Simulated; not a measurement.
# Sb2Fe4Na6O11, a composed functional: a self-consistent calculation at fixed positions

Program: an electronic-structure code (development build), plane waves with its own PAW datasets. The cell is a crystal's, with a point defect. It was generated, and needn't be a real material.

## Input

Lengths are in Å, energies in eV and positions fractional. Keys for the starting density, mixing and convergence are left out.

```yaml
crystal:
  lattice:
    - [8.204626, 4.722976, 0.015523]
    - [2.723556, -4.703353, -0.005865]
    - [1.822056, -0.00637, -5.537073]
  atoms:
    - { symbol: Sb, position: [0.988879, 0.990713, 0.991097] }
    - { symbol: Sb, position: [0.502963, 0.501535, 0.003744] }
    - { symbol: Fe, position: [0.330346, 0.974579, 0.021108] }
    - { symbol: Fe, position: [0.856987, 0.479847, 0.014708] }
    - { symbol: Fe, position: [0.164005, 0.509018, 0.985562] }
    - { symbol: Fe, position: [0.670764, 0.00584, 0.993207] }
    - { symbol: Na, position: [0.252682, 0.250925, 0.506433] }
    - { symbol: Na, position: [0.749972, 0.743044, 0.499526] }
    - { symbol: Na, position: [0.412042, 0.75134, 0.506879] }
    - { symbol: Na, position: [0.93148, 0.249158, 0.492146] }
    - { symbol: Na, position: [0.082097, 0.759002, 0.492615] }
    - { symbol: Na, position: [0.590967, 0.240286, 0.492839] }
    - { symbol: O, position: [0.311179, 0.632591, 0.219055] }
    - { symbol: O, position: [0.812206, 0.153976, 0.207589] }
    - { symbol: O, position: [0.042263, 0.343561, 0.794929] }
    - { symbol: O, position: [0.542969, 0.842874, 0.782193] }
    - { symbol: O, position: [0.191794, 0.877416, 0.785208] }
    - { symbol: O, position: [0.693772, 0.369341, 0.778989] }
    - { symbol: O, position: [0.970337, 0.647051, 0.212348] }
    - { symbol: O, position: [0.375256, 0.368619, 0.783087] }
    - { symbol: O, position: [0.865957, 0.889445, 0.810933] }
    - { symbol: O, position: [0.141521, 0.131626, 0.205568] }
    - { symbol: O, position: [0.628099, 0.636329, 0.208794] }
kpoints:
  mp_grid: { grid: [2, 4, 3], shift: [0.5, 0.5, 0.0] }
magnetization:
  spin_polarized: false
scf:
  occupations: { method: fermi_dirac, width: 0.0425 }
  lower_state_search: "off"
hamiltonian:
  pseudopotentials: { kind: paw }
  xc: { exchange: r2scan, correlation: pbe }
basis:
  ecutwfc: 500
```

## Result

- Free energy: -46125.4928 eV per cell, -2005.4562 eV per atom (its zero depends on the PAW datasets)
- Energy extrapolated to zero smearing: -46125.4928 eV per cell
- Valence electrons: 214
- k-points at the start of the run: 12
- Spin: not polarised

Electrons near each atom are the smooth valence density's integral over a sphere (radii in Å: Sb 1.40, Fe 1.40, Na 1.40, O 0.95). The spheres may overlap, only waves up to 11 Å⁻¹ are summed, and the values aren't ionic charges.

| Atom | Electrons |
|---|---|
| Sb 1 | 13.54 |
| Sb 2 | 13.24 |
| Fe 3 | 15.40 |
| Fe 4 | 15.64 |
| Fe 5 | 15.43 |
| Fe 6 | 15.45 |
| Na 7 | 8.41 |
| Na 8 | 8.40 |
| Na 9 | 8.42 |
| Na 10 | 8.41 |
| Na 11 | 8.40 |
| Na 12 | 8.37 |
| O 13 | 5.71 |
| O 14 | 5.73 |
| O 15 | 5.73 |
| O 16 | 5.69 |
| O 17 | 5.68 |
| O 18 | 5.67 |
| O 19 | 5.72 |
| O 20 | 5.64 |
| O 21 | 5.79 |
| O 22 | 5.63 |
| O 23 | 5.67 |

Long-wave Fourier components of the smooth valence density, as its integral over the cell times exp(-iG·r), in electrons:

| h k l | d, Å | Re | Im |
|---|---|---|---|
| 1 0 0 | 9.110 | 8.36 | 0.60 |
| 0 0 1 | 5.539 | 48.4 | 3.97 |
| 1 0 1 | 5.434 | 5.38 | -3.24 |
| 0 1 0 | 5.361 | -2.73 | 4.76 |
| 1 -1 0 | 4.708 | -3.72 | 8.27 |
| 2 0 0 | 4.555 | -4.73 | -1.27 |
| 1 1 0 | 4.538 | 5.20 | -4.34 |
| 1 0 -1 | 4.248 | 3.01 | 5.85 |
| 0 1 1 | 4.213 | 3.87 | 5.76 |
| 2 0 1 | 4.109 | 1.96 | 6.78 |
| 1 1 1 | 4.105 | -7.18 | -2.12 |
| 1 -1 -1 | 3.594 | -7.13 | 2.70 |
| 1 -1 1 | 3.581 | -8.68 | 5.41 |
| 0 1 -1 | 3.571 | -4.50 | -1.56 |

This state isn't known to be the ground state.
